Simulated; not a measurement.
# Ir4Sb4S4, PBE: a self-consistent calculation at fixed positions

Program: an electronic-structure code (development build), plane waves with its own PAW datasets. The cell is disordered. It was generated, and needn't be a real material.

## Input

Lengths are in Å, energies in eV and positions fractional. Keys for the starting density, mixing and convergence are left out.

```yaml
crystal:
  lattice:
    - [6.158725, 0.331958, 0.872902]
    - [-0.170597, 5.107731, -0.702734]
    - [-1.027353, -0.146391, 7.027724]
  atoms:
    - { symbol: Ir, position: [0.996212, 0.415235, 0.285319] }
    - { symbol: Ir, position: [0.611648, 0.202006, 0.705266] }
    - { symbol: Ir, position: [0.437404, 0.792655, 0.891079] }
    - { symbol: Ir, position: [0.255363, 0.710918, 0.539746] }
    - { symbol: Sb, position: [0.84542, 0.673504, 0.710235] }
    - { symbol: Sb, position: [0.331632, 0.320065, 0.016751] }
    - { symbol: Sb, position: [0.386808, 0.121787, 0.3558] }
    - { symbol: Sb, position: [0.751235, 0.006012, 0.129268] }
    - { symbol: S, position: [0.065641, 0.703868, 0.023277] }
    - { symbol: S, position: [0.723182, 0.499551, 0.023324] }
    - { symbol: S, position: [0.666521, 0.71675, 0.385973] }
    - { symbol: S, position: [0.12777, 0.253444, 0.639265] }
kpoints:
  mp_grid: { grid: [3, 4, 3], shift: [0.5, 0.5, 0.5] }
magnetization:
  spin_polarized: false
scf:
  occupations: { method: fermi_dirac }
  lower_state_search: "off"
hamiltonian:
  pseudopotentials: { kind: paw }
  xc: pbe
basis:
  ecutwfc: 420
```

## Result

- Free energy: -77278.7728 eV per cell, -6439.8977 eV per atom (its zero depends on the PAW datasets)
- Energy extrapolated to zero smearing: -77278.6315 eV per cell
- Valence electrons: 152
- k-points at the start of the run: 18
- Spin: not polarised

Electrons near each atom are the smooth valence density's integral over a sphere (radii in Å: Ir 1.40, Sb 1.40, S 1.32). The spheres may overlap, only waves up to 11 Å⁻¹ are summed, and the values aren't ionic charges.

| Atom | Electrons |
|---|---|
| Ir 1 | 15.91 |
| Ir 2 | 15.76 |
| Ir 3 | 15.98 |
| Ir 4 | 15.77 |
| Sb 5 | 13.13 |
| Sb 6 | 13.23 |
| Sb 7 | 13.20 |
| Sb 8 | 13.28 |
| S 9 | 5.53 |
| S 10 | 5.60 |
| S 11 | 5.37 |
| S 12 | 5.19 |

Long-wave Fourier components of the smooth valence density, as its integral over the cell times exp(-iG·r), in electrons:

| h k l | d, Å | Re | Im |
|---|---|---|---|
| 0 0 1 | 7.023 | 3.20 | 3.69 |
| 1 0 0 | 6.229 | -14.9 | -3.18 |
| 0 1 0 | 5.100 | -4.21 | 1.68 |
| 1 0 -1 | 4.673 | -4.03 | 22.4 |
| 1 0 1 | 4.648 | -12.6 | -5.65 |
| 0 1 -1 | 4.458 | 18.7 | -0.51 |
| 1 1 0 | 3.946 | -23.2 | 11.5 |
| 1 -1 0 | 3.946 | -21.9 | -0.32 |
| 0 1 1 | 3.860 | -13.7 | -4.08 |
| 1 1 -1 | 3.631 | 0.43 | -11.1 |
| 1 -1 1 | 3.619 | 24.9 | 8.74 |
| 0 0 2 | 3.511 | -3.63 | -4.38 |
| 1 -1 -1 | 3.285 | 2.93 | 12.9 |
| 1 1 1 | 3.277 | -3.31 | 18.9 |

This state isn't known to be the ground state.
